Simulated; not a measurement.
# Zr6Al2Fe, PBE0: a self-consistent calculation at fixed positions

Program: an electronic-structure code (development build), plane waves with its own PAW datasets. The cell matches entry 8104156 of the Crystallography Open Database, at 1.008 times its volume per atom.

## Input

Lengths are in Å, energies in eV and positions fractional. Keys for the starting density, mixing and convergence are left out.

```yaml
crystal:
  lattice:
    - [7.941464, 0.0, 0.0]
    - [-3.970732, 6.877512, 0.0]
    - [0.0, 0.0, 3.369109]
  atoms:
    - { symbol: Zr, position: [0.2531, 0.0, 0.5] }
    - { symbol: Zr, position: [0.7469, 0.7469, 0.5] }
    - { symbol: Zr, position: [0.0, 0.2531, 0.5] }
    - { symbol: Al, position: [0.3333, 0.6667, 0.5] }
    - { symbol: Al, position: [0.6667, 0.3333, 0.5] }
    - { symbol: Fe, position: [0.0, 0.0, 0.0] }
    - { symbol: Zr, position: [0.6035, 0.0, 0.0] }
    - { symbol: Zr, position: [0.3965, 0.3965, 0.0] }
    - { symbol: Zr, position: [0.0, 0.6035, 0.0] }
kpoints:
  mp_grid: { grid: [2, 2, 3], shift: [0, 0, 0] }
magnetization:
  spin_polarized: false
scf:
  occupations: { method: fermi_dirac }
hamiltonian:
  pseudopotentials: { kind: paw }
  xc: pbe0
basis:
  ecutwfc: 420
```

## Result

The hybrid ran on the mesh above. Its free energy and density were then corrected to a 3×3×5 mesh, by adding the change that a PBE run showed between the two meshes.

- Free energy: -30671.1485 eV per cell, -3407.9054 eV per atom (its zero depends on the PAW datasets)
- Valence electrons: 94
- k-points at the start of the run: 6
- Spin: not polarised

Electrons near each atom are the smooth valence density's integral over a sphere (radii in Å: Zr 1.40, Al 1.40, Fe 1.40). The spheres may overlap, only waves up to 11 Å⁻¹ are summed, and the values aren't ionic charges.

| Atom | Electrons |
|---|---|
| Zr 1 | 10.03 |
| Zr 2 | 10.03 |
| Zr 3 | 10.03 |
| Al 4 | 2.22 |
| Al 5 | 2.22 |
| Fe 6 | 16.04 |
| Zr 7 | 9.91 |
| Zr 8 | 9.92 |
| Zr 9 | 9.91 |

Long-wave Fourier components of the smooth valence density, as its integral over the cell times exp(-iG·r), in electrons:

| h k l | d, Å | Re | Im |
|---|---|---|---|
| 1 0 0 | 6.878 | 16.5 | 0.00 |
| 0 1 0 | 6.878 | 16.5 | 0.00 |
| 1 -1 0 | 6.878 | 16.5 | 0.00 |
| 1 1 0 | 3.971 | -2.64 | 1.07 |
| 1 -2 0 | 3.971 | -2.64 | 1.07 |
| 2 -1 0 | 3.971 | -2.64 | -1.07 |
| 2 0 0 | 3.439 | 15.1 | 0.00 |
| 0 2 0 | 3.439 | 15.1 | 0.00 |
| 2 -2 0 | 3.439 | 15.1 | 0.00 |
| 0 0 1 | 3.369 | 10.5 | 0.00 |
| 0 1 1 | 3.026 | 3.05 | -0.02 |
| 0 1 -1 | 3.026 | 3.05 | -0.02 |
| 1 0 1 | 3.026 | 3.05 | -0.02 |
| 1 0 -1 | 3.026 | 3.05 | -0.02 |

This state isn't known to be the ground state.
